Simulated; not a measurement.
# Se4In2Pt, PBE: a self-consistent calculation at fixed positions

Program: an electronic-structure code (development build), plane waves with its own PAW datasets. The cell is a known structure type with other elements put in, then strained and with its atoms displaced. It was generated, and needn't be a real material.

## Input

Lengths are in Å, energies in eV and positions fractional. Keys for the starting density, mixing and convergence are left out.

```yaml
crystal:
  lattice:
    - [-0.003307, 5.527141, -0.016921]
    - [5.547381, -0.003307, 0.003843]
    - [2.768195, 2.778835, -5.545592]
  atoms:
    - { symbol: Se, position: [0.335483, 0.398405, 0.747885] }
    - { symbol: Se, position: [0.618899, 0.100914, 0.249992] }
    - { symbol: Se, position: [0.903562, 0.883167, 0.732336] }
    - { symbol: Se, position: [0.127586, 0.651288, 0.262014] }
    - { symbol: In, position: [0.747747, 0.249481, 0.503822] }
    - { symbol: Pt, position: [0.998283, 0.993817, 0.991835] }
    - { symbol: In, position: [0.499182, 0.517676, 0.989251] }
kpoints:
  mp_grid: { grid: [4, 4, 3], shift: [0.0, 0.0, 0.5] }
magnetization:
  spin_polarized: false
scf:
  occupations: { method: fermi_dirac }
  lower_state_search: "off"
hamiltonian:
  pseudopotentials: { kind: paw }
  xc: pbe
basis:
  ecutwfc: 420
```

## Result

- Free energy: -45595.6786 eV per cell, -6513.6684 eV per atom (its zero depends on the PAW datasets)
- Energy extrapolated to zero smearing: -45595.5944 eV per cell
- Valence electrons: 108
- k-points at the start of the run: 26
- Spin: not polarised

Electrons near each atom are the smooth valence density's integral over a sphere (radii in Å: Se 1.40, In 1.40, Pt 1.40). The spheres may overlap, only waves up to 11 Å⁻¹ are summed, and the values aren't ionic charges.

| Atom | Electrons |
|---|---|
| Se 1 | 15.21 |
| Se 2 | 15.19 |
| Se 3 | 15.34 |
| Se 4 | 15.22 |
| In 5 | 11.70 |
| Pt 6 | 17.26 |
| In 7 | 11.73 |

Long-wave Fourier components of the smooth valence density, as its integral over the cell times exp(-iG·r), in electrons:

| h k l | d, Å | Re | Im |
|---|---|---|---|
| 0 0 1 | 5.539 | 12.5 | 1.70 |
| 0 1 0 | 4.963 | 6.82 | -4.48 |
| 1 0 1 | 4.958 | 6.02 | -5.30 |
| 0 1 1 | 4.957 | 6.33 | 6.26 |
| 1 0 0 | 4.934 | 8.06 | 5.81 |
| 1 -1 0 | 3.918 | 12.2 | 3.37 |
| 1 1 1 | 3.913 | 12.6 | 0.29 |
| 1 -1 1 | 3.207 | 23.4 | 45.9 |
| 1 1 2 | 3.201 | 27.1 | -42.6 |
| 1 1 0 | 3.191 | 28.6 | 44.3 |
| 1 -1 -1 | 3.191 | 30.1 | -44.0 |
| 1 0 2 | 3.079 | 3.31 | 10.8 |
| 0 1 -1 | 3.076 | 1.37 | 10.6 |
| 0 1 2 | 3.072 | 1.39 | -11.7 |

This state isn't known to be the ground state.
